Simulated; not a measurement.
# Pb4Br7Cl, a composed functional: a self-consistent calculation at fixed positions

Program: an electronic-structure code (development build), plane waves with its own PAW datasets. The cell is a crystal's, with a point defect. It was generated, and needn't be a real material.

## Input

Lengths are in Å, energies in eV and positions fractional. Keys for the starting density, mixing and convergence are left out.

```yaml
crystal:
  lattice:
    - [9.183168, -0.017841, 0.035453]
    - [-0.015207, 7.789335, 0.01779]
    - [0.017854, 0.010511, 4.654367]
  atoms:
    - { symbol: Pb, position: [0.055029, 0.289475, 0.280117] }
    - { symbol: Pb, position: [0.929648, 0.745709, 0.752929] }
    - { symbol: Pb, position: [0.583469, 0.185989, 0.693272] }
    - { symbol: Pb, position: [0.381787, 0.816507, 0.263174] }
    - { symbol: Br, position: [0.0648, 0.883863, 0.216568] }
    - { symbol: Cl, position: [0.949131, 0.100777, 0.699823] }
    - { symbol: Br, position: [0.525749, 0.6424, 0.710353] }
    - { symbol: Br, position: [0.410412, 0.319953, 0.256693] }
    - { symbol: Br, position: [0.832077, 0.530962, 0.173322] }
    - { symbol: Br, position: [0.161631, 0.517316, 0.828866] }
    - { symbol: Br, position: [0.313235, 0.035067, 0.67619] }
    - { symbol: Br, position: [0.667512, 0.983214, 0.2397] }
kpoints:
  mp_grid: { grid: [2, 3, 4], shift: [0.0, 0.0, 0.0] }
magnetization:
  spin_polarized: false
scf:
  occupations: { method: fermi_dirac }
  lower_state_search: "off"
hamiltonian:
  pseudopotentials: { kind: paw }
  xc: { exchange: { rpbe: 0.53, slater: 0.47 }, correlation: pbe }
basis:
  ecutwfc: 420
```

## Result

- Free energy: -67049.4181 eV per cell, -5587.4515 eV per atom (its zero depends on the PAW datasets)
- Energy extrapolated to zero smearing: -67049.4181 eV per cell
- Valence electrons: 112
- k-points at the start of the run: 14
- Spin: not polarised

Electrons near each atom are the smooth valence density's integral over a sphere (radii in Å: Pb 1.40, Br 1.40, Cl 1.28). The spheres may overlap, only waves up to 11 Å⁻¹ are summed, and the values aren't ionic charges.

| Atom | Electrons |
|---|---|
| Pb 1 | 11.85 |
| Pb 2 | 11.95 |
| Pb 3 | 11.89 |
| Pb 4 | 11.91 |
| Br 5 | 6.16 |
| Cl 6 | 6.24 |
| Br 7 | 6.05 |
| Br 8 | 6.09 |
| Br 9 | 6.11 |
| Br 10 | 6.08 |
| Br 11 | 6.16 |
| Br 12 | 6.09 |

Long-wave Fourier components of the smooth valence density, as its integral over the cell times exp(-iG·r), in electrons:

| h k l | d, Å | Re | Im |
|---|---|---|---|
| 1 0 0 | 9.183 | 4.24 | -4.18 |
| 0 1 0 | 7.789 | 9.60 | 1.10 |
| 1 -1 0 | 5.952 | -7.62 | -2.21 |
| 1 1 0 | 5.929 | -6.10 | 2.66 |
| 0 0 1 | 4.654 | -5.47 | -0.82 |
| 2 0 0 | 4.591 | 24.2 | 4.32 |
| 1 0 1 | 4.164 | -5.08 | 0.47 |
| 1 0 -1 | 4.139 | 15.7 | 0.81 |
| 0 1 1 | 4.003 | -8.29 | 6.90 |
| 0 1 -1 | 3.987 | -4.77 | 5.12 |
| 2 -1 0 | 3.962 | 21.1 | 4.26 |
| 2 1 0 | 3.949 | -18.9 | -2.98 |
| 0 2 0 | 3.895 | -16.0 | -0.53 |
| 1 1 1 | 3.676 | -23.6 | 5.24 |

This state isn't known to be the ground state.
